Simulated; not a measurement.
# Pt2Be4, HSE06: a self-consistent calculation at fixed positions

Program: an electronic-structure code (development build), plane waves with its own PAW datasets. The cell is a known structure type with other elements put in, at an estimated volume. It was generated, and needn't be a real material.

## Input

Lengths are in Å, energies in eV and positions fractional. Keys for the starting density, mixing and convergence are left out.

```yaml
crystal:
  lattice:
    - [0.0, 2.986898, 2.986898]
    - [2.986898, 0.0, 2.986898]
    - [2.986898, 2.986898, 0.0]
  atoms:
    - { symbol: Pt, position: [0.0, 0.0, 0.0] }
    - { symbol: Pt, position: [0.25, 0.25, 0.25] }
    - { symbol: Be, position: [0.625, 0.625, 0.625] }
    - { symbol: Be, position: [0.125, 0.625, 0.625] }
    - { symbol: Be, position: [0.625, 0.625, 0.125] }
    - { symbol: Be, position: [0.625, 0.125, 0.625] }
kpoints:
  mp_grid: { grid: [3, 3, 3], shift: [0, 0, 0] }
magnetization:
  spin_polarized: false
scf:
  occupations: { method: fermi_dirac }
hamiltonian:
  pseudopotentials: { kind: paw }
  xc: hse06
basis:
  ecutwfc: 420
```

## Result

The hybrid ran on the mesh above. Its free energy and density were then corrected to a 5×5×5 mesh, by adding the change that a PBE run showed between the two meshes.

- Free energy: -25424.3286 eV per cell, -4237.3881 eV per atom (its zero depends on the PAW datasets)
- Valence electrons: 44
- k-points at the start of the run: 4
- Spin: not polarised

Electrons near each atom are the smooth valence density's integral over a sphere (radii in Å: Pt 1.40, Be 1.31). The spheres may overlap, only waves up to 11 Å⁻¹ are summed, and the values aren't ionic charges.

| Atom | Electrons |
|---|---|
| Pt 1 | 17.61 |
| Pt 2 | 17.61 |
| Be 3 | 2.79 |
| Be 4 | 2.79 |
| Be 5 | 2.79 |
| Be 6 | 2.79 |

Long-wave Fourier components of the smooth valence density, as its integral over the cell times exp(-iG·r), in electrons:

| h k l | d, Å | Re | Im |
|---|---|---|---|
| 0 0 1 | 3.449 | 11.0 | -11.0 |
| 0 1 0 | 3.449 | 11.0 | -11.0 |
| 1 0 0 | 3.449 | 11.0 | -11.0 |
| 1 1 1 | 3.449 | 11.0 | 11.0 |
| 0 1 -1 | 2.112 | 14.0 | 0.00 |
| 1 0 -1 | 2.112 | 14.0 | 0.00 |
| 1 1 2 | 2.112 | 14.0 | 0.00 |
| 1 2 1 | 2.112 | 14.0 | 0.00 |
| 1 -1 0 | 2.112 | 14.0 | 0.00 |
| 2 1 1 | 2.112 | 14.0 | 0.00 |
| 1 1 -1 | 1.801 | 5.15 | -5.15 |
| 1 2 0 | 1.801 | 5.15 | 5.15 |
| 1 2 2 | 1.801 | 5.15 | -5.15 |
| 2 1 0 | 1.801 | 5.15 | 5.15 |

This state isn't known to be the ground state.
